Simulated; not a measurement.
# Ca2Cu4O6, a composed functional: a self-consistent calculation at fixed positions

Program: an electronic-structure code (development build), plane waves with its own PAW datasets. The cell is strained, with displaced atoms. It was generated, and needn't be a real material.

## Input

Lengths are in Å, energies in eV and positions fractional. Keys for the starting density, mixing and convergence are left out.

```yaml
crystal:
  lattice:
    - [10.117228, 0.009822, 0.240524]
    - [0.004098, 4.102057, -0.016718]
    - [0.084733, -0.014115, 3.533258]
  atoms:
    - { symbol: Ca, position: [0.25422, 0.255655, 0.332795] }
    - { symbol: Ca, position: [0.751042, 0.78608, 0.688571] }
    - { symbol: Cu, position: [0.090378, 0.734935, 0.832496] }
    - { symbol: Cu, position: [0.413957, 0.756946, 0.876636] }
    - { symbol: Cu, position: [0.586024, 0.26274, 0.17485] }
    - { symbol: Cu, position: [0.912459, 0.228758, 0.163391] }
    - { symbol: O, position: [0.089591, 0.230335, 0.847567] }
    - { symbol: O, position: [0.41855, 0.218602, 0.866997] }
    - { symbol: O, position: [0.573887, 0.741271, 0.142237] }
    - { symbol: O, position: [0.917005, 0.737852, 0.127126] }
    - { symbol: O, position: [0.24549, 0.733176, 0.558239] }
    - { symbol: O, position: [0.750436, 0.233878, 0.395213] }
kpoints:
  mp_grid: { grid: [2, 5, 5], shift: [0.0, 0.0, 0.5] }
magnetization:
  spin_polarized: false
scf:
  occupations: { method: fermi_dirac, width: 0.1158 }
  lower_state_search: "off"
hamiltonian:
  pseudopotentials: { kind: paw }
  xc: { exchange: { b88: 0.33, pbe: 0.67 }, correlation: vwn5 }
basis:
  ecutwfc: 420
```

## Result

- Free energy: -33776.9186 eV per cell, -2814.7432 eV per atom (its zero depends on the PAW datasets)
- Energy extrapolated to zero smearing: -33776.8237 eV per cell
- Valence electrons: 132
- k-points at the start of the run: 26
- Spin: not polarised

Electrons near each atom are the smooth valence density's integral over a sphere (radii in Å: Ca 1.40, Cu 1.40, O 0.95). The spheres may overlap, only waves up to 11 Å⁻¹ are summed, and the values aren't ionic charges.

| Atom | Electrons |
|---|---|
| Ca 1 | 8.81 |
| Ca 2 | 8.69 |
| Cu 3 | 19.04 |
| Cu 4 | 18.85 |
| Cu 5 | 18.85 |
| Cu 6 | 19.02 |
| O 7 | 5.65 |
| O 8 | 5.67 |
| O 9 | 5.66 |
| O 10 | 5.66 |
| O 11 | 5.74 |
| O 12 | 5.78 |

Long-wave Fourier components of the smooth valence density, as its integral over the cell times exp(-iG·r), in electrons:

| h k l | d, Å | Re | Im |
|---|---|---|---|
| 1 0 0 | 10.108 | -0.67 | -0.75 |
| 2 0 0 | 5.054 | 15.5 | 0.06 |
| 0 1 0 | 4.102 | 2.33 | 0.02 |
| 1 1 0 | 3.804 | 20.4 | 2.73 |
| 1 -1 0 | 3.798 | -19.2 | 2.38 |
| 0 0 1 | 3.530 | 32.1 | -3.33 |
| 1 0 1 | 3.383 | 24.6 | 2.79 |
| 3 0 0 | 3.369 | -3.31 | 0.06 |
| 1 0 -1 | 3.284 | -29.4 | -3.82 |
| 2 1 0 | 3.188 | -0.36 | 5.36 |
| 2 -1 0 | 3.182 | -0.97 | 4.35 |
| 2 0 1 | 2.961 | 35.7 | 3.06 |
| 2 0 -1 | 2.831 | 29.1 | 5.27 |
| 0 1 -1 | 2.687 | 46.3 | 2.85 |

This state isn't known to be the ground state.
